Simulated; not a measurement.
# Cl12Hf2Fe2, PBE: a self-consistent calculation at fixed positions

Program: an electronic-structure code (development build), plane waves with its own PAW datasets. The cell is strained, with displaced atoms. It was generated, and needn't be a real material.

## Input

Lengths are in Å, energies in eV and positions fractional. Keys for the starting density, mixing and convergence are left out.

```yaml
crystal:
  lattice:
    - [3.219841, 5.681306, 0.017606]
    - [-3.118862, 5.623005, -0.054061]
    - [0.13455, -0.039516, 11.3902]
  atoms:
    - { symbol: Cl, position: [0.338361, 0.974527, 0.637444] }
    - { symbol: Cl, position: [0.688827, 0.340559, 0.623268] }
    - { symbol: Cl, position: [0.976288, 0.685679, 0.630244] }
    - { symbol: Cl, position: [0.695788, 0.973664, 0.870801] }
    - { symbol: Cl, position: [0.979358, 0.329987, 0.872335] }
    - { symbol: Cl, position: [0.325282, 0.694859, 0.866656] }
    - { symbol: Cl, position: [0.64778, 0.037964, 0.367582] }
    - { symbol: Cl, position: [0.316693, 0.658082, 0.370312] }
    - { symbol: Cl, position: [0.021644, 0.305767, 0.370606] }
    - { symbol: Cl, position: [0.311, 0.024249, 0.123896] }
    - { symbol: Cl, position: [0.026479, 0.666517, 0.127291] }
    - { symbol: Cl, position: [0.665643, 0.307922, 0.131024] }
    - { symbol: Hf, position: [0.673319, 0.65972, 0.753477] }
    - { symbol: Hf, position: [0.338021, 0.3271, 0.248301] }
    - { symbol: Fe, position: [0.005831, 0.998708, 0.74753] }
    - { symbol: Fe, position: [0.005274, 0.005173, 0.247555] }
kpoints:
  mp_grid: { grid: [3, 4, 2], shift: [0.0, 0.0, 0.5] }
magnetization:
  spin_polarized: false
scf:
  occupations: { method: fermi_dirac }
  lower_state_search: "off"
hamiltonian:
  pseudopotentials: { kind: paw }
  xc: pbe
basis:
  ecutwfc: 420
```

## Result

- Free energy: -53377.0775 eV per cell, -3336.0673 eV per atom (its zero depends on the PAW datasets)
- Energy extrapolated to zero smearing: -53377.0005 eV per cell
- Valence electrons: 168
- k-points at the start of the run: 12
- Spin: not polarised

Electrons near each atom are the smooth valence density's integral over a sphere (radii in Å: Cl 1.28, Hf 1.40, Fe 1.40). The spheres may overlap, only waves up to 11 Å⁻¹ are summed, and the values aren't ionic charges.

| Atom | Electrons |
|---|---|
| Cl 1 | 6.24 |
| Cl 2 | 6.22 |
| Cl 3 | 6.22 |
| Cl 4 | 6.22 |
| Cl 5 | 6.23 |
| Cl 6 | 6.22 |
| Cl 7 | 6.26 |
| Cl 8 | 6.22 |
| Cl 9 | 6.22 |
| Cl 10 | 6.23 |
| Cl 11 | 6.22 |
| Cl 12 | 6.23 |
| Hf 13 | 23.89 |
| Hf 14 | 23.94 |
| Fe 15 | 15.27 |
| Fe 16 | 15.22 |

Long-wave Fourier components of the smooth valence density, as its integral over the cell times exp(-iG·r), in electrons:

| h k l | d, Å | Re | Im |
|---|---|---|---|
| 0 0 1 | 11.388 | 1.11 | 0.20 |
| 0 0 2 | 5.694 | -77.6 | -0.38 |
| 1 1 0 | 5.651 | 8.45 | -1.48 |
| 1 0 0 | 5.571 | 8.35 | -0.64 |
| 0 1 0 | 5.485 | 8.31 | -1.79 |
| 1 1 -1 | 5.076 | -41.5 | 0.23 |
| 1 1 1 | 5.048 | 40.2 | -0.02 |
| 1 0 1 | 5.038 | -40.1 | 1.91 |
| 0 1 -1 | 4.987 | 43.2 | 1.91 |
| 1 0 -1 | 4.971 | 41.1 | -2.27 |
| 0 1 1 | 4.897 | -41.5 | -0.49 |
| 1 1 -2 | 4.025 | -6.70 | 1.96 |
| 1 0 2 | 4.016 | -6.43 | -0.37 |
| 0 1 -2 | 3.997 | -5.76 | 1.38 |

This state isn't known to be the ground state.
